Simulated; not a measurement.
# O6F2Be4B2, a composed functional: a self-consistent calculation at fixed positions

Program: an electronic-structure code (development build), plane waves with its own PAW datasets. The cell is a slab in vacuum. It was generated, and needn't be a real material.

## Input

Lengths are in Å, energies in eV and positions fractional. Keys for the starting density, mixing and convergence are left out.

```yaml
crystal:
  lattice:
    - [8.804508, 0.0, 0.0]
    - [1.167256, 4.344272, 0.0]
    - [0.0, 0.0, 20.12609194]
  atoms:
    - { symbol: O, position: [0.317414, 0.408319, 0.54958226] }
    - { symbol: O, position: [0.836158, 0.305876, 0.57232266] }
    - { symbol: F, position: [0.042302, 0.875017, 0.56670862] }
    - { symbol: F, position: [0.497575, 0.147901, 0.46207187] }
    - { symbol: Be, position: [0.243342, 0.779244, 0.55099711] }
    - { symbol: Be, position: [0.357839, 0.275433, 0.48054601] }
    - { symbol: Be, position: [0.890646, 0.981163, 0.57766267] }
    - { symbol: Be, position: [0.709715, 0.088777, 0.46137946] }
    - { symbol: B, position: [0.265037, 0.827166, 0.42233733] }
    - { symbol: B, position: [0.798522, 0.552355, 0.51928855] }
    - { symbol: O, position: [0.782457, 0.827835, 0.51469589] }
    - { symbol: O, position: [0.751176, 0.387778, 0.45830895] }
    - { symbol: O, position: [0.251986, 0.485457, 0.42244848] }
    - { symbol: O, position: [0.290507, 0.95002, 0.48352837] }
kpoints:
  mp_grid: { grid: [2, 4, 1], shift: [0.0, 0.0, 0.0] }
magnetization:
  spin_polarized: false
scf:
  occupations: { method: fermi_dirac }
  lower_state_search: "off"
hamiltonian:
  pseudopotentials: { kind: paw }
  xc: { exchange: b88, correlation: lyp }
efield:
  axis: 3
  dipole_correction: true
  amplitude: -0.283
basis:
  ecutwfc: 420
```

## Result

- Free energy: -5729.1967 eV per cell, -409.2283 eV per atom (its zero depends on the PAW datasets)
- Energy extrapolated to zero smearing: -5729.1650 eV per cell
- Valence electrons: 64
- k-points at the start of the run: 6
- Spin: not polarised

Electrons near each atom are the smooth valence density's integral over a sphere (radii in Å: O 0.95, F 0.96, Be 1.31, B 1.15). The spheres may overlap, only waves up to 11 Å⁻¹ are summed, and the values aren't ionic charges.

| Atom | Electrons |
|---|---|
| O 1 | 5.72 |
| O 2 | 5.87 |
| F 3 | 6.86 |
| F 4 | 6.89 |
| Be 5 | 3.01 |
| Be 6 | 6.99 |
| Be 7 | 5.98 |
| Be 8 | 3.70 |
| B 9 | 3.36 |
| B 10 | 5.04 |
| O 11 | 6.10 |
| O 12 | 5.82 |
| O 13 | 5.63 |
| O 14 | 5.89 |

Long-wave Fourier components of the smooth valence density, as the integral over the cell of the density times exp(-iG·r), in electrons:

| h k l | d, Å | Re | Im |
|---|---|---|---|
| 0 0 1 | 20.126 | -59.9 | 1.08 |
| 0 0 2 | 10.063 | 48.8 | -1.85 |
| 1 0 0 | 8.503 | 0.38 | -2.49 |
| 1 0 1 | 7.833 | -3.11 | 7.91 |
| 1 0 -1 | 7.833 | 3.64 | -4.16 |
| 0 0 3 | 6.709 | -33.3 | 2.04 |
| 1 0 2 | 6.495 | 3.55 | -11.1 |
| 1 0 -2 | 6.495 | -7.53 | 10.6 |
| 1 0 3 | 5.267 | -1.57 | 11.9 |
| 1 0 -3 | 5.267 | 10.0 | -15.5 |
| 0 0 4 | 5.032 | 17.1 | -1.50 |
| 1 1 0 | 4.353 | 5.04 | 8.28 |
| 0 1 0 | 4.344 | 0.04 | -5.09 |
| 1 0 4 | 4.330 | -2.04 | -10.5 |

This state isn't known to be the ground state.
